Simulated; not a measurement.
# Sr4Tl4, PBE: a self-consistent calculation at fixed positions

Program: an electronic-structure code (development build), plane waves with its own PAW datasets. The cell is strained, with displaced atoms. It was generated, and needn't be a real material.

## Input

Lengths are in Å, energies in eV and positions fractional. Keys for the starting density, mixing and convergence are left out.

```yaml
crystal:
  lattice:
    - [4.029582, 0.00814, -4.159723]
    - [0.002824, 8.107223, -0.013456]
    - [4.041786, -0.005316, 4.171927]
  atoms:
    - { symbol: Sr, position: [0.018135, 0.982628, 0.000348] }
    - { symbol: Sr, position: [0.983621, 0.516198, 0.019751] }
    - { symbol: Sr, position: [0.511317, 0.001981, 0.500101] }
    - { symbol: Sr, position: [0.510625, 0.494615, 0.497386] }
    - { symbol: Tl, position: [0.99741, 0.252715, 0.486331] }
    - { symbol: Tl, position: [0.021152, 0.762799, 0.509124] }
    - { symbol: Tl, position: [0.479704, 0.263373, 0.994605] }
    - { symbol: Tl, position: [0.488577, 0.745893, 0.976133] }
kpoints:
  mp_grid: { grid: [3, 3, 3], shift: [0.5, 0.0, 0.0] }
magnetization:
  spin_polarized: false
scf:
  occupations: { method: fermi_dirac }
  lower_state_search: "off"
hamiltonian:
  pseudopotentials: { kind: paw }
  xc: pbe
basis:
  ecutwfc: 420
```

## Result

- Free energy: -59956.8309 eV per cell, -7494.6039 eV per atom (its zero depends on the PAW datasets)
- Energy extrapolated to zero smearing: -59956.7452 eV per cell
- Valence electrons: 92
- k-points at the start of the run: 14
- Spin: not polarised

Electrons near each atom are the smooth valence density's integral over a sphere (radii in Å: Sr 1.40, Tl 1.40). The spheres may overlap, only waves up to 11 Å⁻¹ are summed, and the values aren't ionic charges.

| Atom | Electrons |
|---|---|
| Sr 1 | 8.03 |
| Sr 2 | 8.03 |
| Sr 3 | 8.02 |
| Sr 4 | 8.02 |
| Tl 5 | 11.30 |
| Tl 6 | 11.32 |
| Tl 7 | 11.30 |
| Tl 8 | 11.32 |

Long-wave Fourier components of the smooth valence density, as its integral over the cell times exp(-iG·r), in electrons:

| h k l | d, Å | Re | Im |
|---|---|---|---|
| 0 1 0 | 8.107 | -0.56 | 1.44 |
| 0 0 1 | 5.806 | -0.12 | 0.59 |
| 1 0 0 | 5.788 | -0.03 | -2.45 |
| 0 1 -1 | 4.724 | 0.81 | 0.76 |
| 1 1 0 | 4.717 | 2.65 | 0.12 |
| 0 1 1 | 4.716 | -4.14 | 2.66 |
| 1 -1 0 | 4.705 | 0.72 | -3.00 |
| 1 0 -1 | 4.166 | -11.7 | 0.94 |
| 0 2 0 | 4.054 | -11.5 | 3.15 |
| 1 0 1 | 4.036 | -11.1 | -4.24 |
| 1 1 -1 | 3.710 | -1.08 | -0.85 |
| 1 -1 -1 | 3.700 | 2.07 | -2.66 |
| 1 1 1 | 3.614 | -1.50 | 0.75 |
| 1 -1 1 | 3.612 | 2.17 | -1.44 |

This state isn't known to be the ground state.
